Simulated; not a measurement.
# Te4CdAl2, PBE: a self-consistent calculation at fixed positions

Program: an electronic-structure code (development build), plane waves with its own PAW datasets. The cell is strained, with displaced atoms. It was generated, and needn't be a real material.

## Input

Lengths are in Å, energies in eV and positions fractional. Keys for the starting density, mixing and convergence are left out.

```yaml
crystal:
  lattice:
    - [-0.004244, 6.173994, -0.030972]
    - [6.225381, -0.004244, -0.009079]
    - [3.11979, 3.116331, -6.324112]
  atoms:
    - { symbol: Te, position: [0.370368, 0.379509, 0.749187] }
    - { symbol: Te, position: [0.628949, 0.130403, 0.239858] }
    - { symbol: Te, position: [0.885763, 0.875241, 0.715131] }
    - { symbol: Te, position: [0.125739, 0.609884, 0.267406] }
    - { symbol: Cd, position: [0.990915, 0.986047, 0.001027] }
    - { symbol: Al, position: [0.750213, 0.248832, 0.520065] }
    - { symbol: Al, position: [0.477736, 0.48897, 0.026292] }
kpoints:
  mp_grid: { grid: [3, 3, 3], shift: [0.5, 0.5, 0.5] }
magnetization:
  spin_polarized: false
scf:
  occupations: { method: gaussian, width: 0.1897 }
  lower_state_search: "off"
hamiltonian:
  pseudopotentials: { kind: paw }
  xc: pbe
basis:
  ecutwfc: 420
```

## Result

- Free energy: -37252.0560 eV per cell, -5321.7223 eV per atom (its zero depends on the PAW datasets)
- Energy extrapolated to zero smearing: -37252.0560 eV per cell
- Valence electrons: 90
- k-points at the start of the run: 14
- Spin: not polarised

Electrons near each atom are the smooth valence density's integral over a sphere (radii in Å: Te 1.40, Cd 1.40, Al 1.40). The spheres may overlap, only waves up to 11 Å⁻¹ are summed, and the values aren't ionic charges.

| Atom | Electrons |
|---|---|
| Te 1 | 14.15 |
| Te 2 | 14.17 |
| Te 3 | 14.15 |
| Te 4 | 14.20 |
| Cd 5 | 18.79 |
| Al 6 | 1.99 |
| Al 7 | 1.95 |

Long-wave Fourier components of the smooth valence density, as the integral over the cell of the density times exp(-iG·r), in electrons:

| h k l | d, Å | Re | Im |
|---|---|---|---|
| 0 0 1 | 6.304 | 14.2 | -0.39 |
| 0 1 1 | 5.588 | 14.2 | 0.36 |
| 0 1 0 | 5.575 | 14.3 | -1.34 |
| 1 0 1 | 5.567 | 13.1 | -0.46 |
| 1 0 0 | 5.523 | 16.8 | 1.71 |
| 1 -1 0 | 4.387 | 16.1 | 0.60 |
| 1 1 1 | 4.381 | 16.1 | 0.40 |
| 1 1 2 | 3.613 | 19.9 | -41.0 |
| 1 -1 1 | 3.609 | 15.7 | 42.3 |
| 1 -1 -1 | 3.592 | 13.6 | -43.0 |
| 1 1 0 | 3.582 | 16.8 | 45.4 |
| 1 0 2 | 3.490 | 19.7 | 1.78 |
| 0 1 2 | 3.488 | 16.1 | -3.51 |
| 0 1 -1 | 3.478 | 14.6 | -1.56 |

This state isn't known to be the ground state.
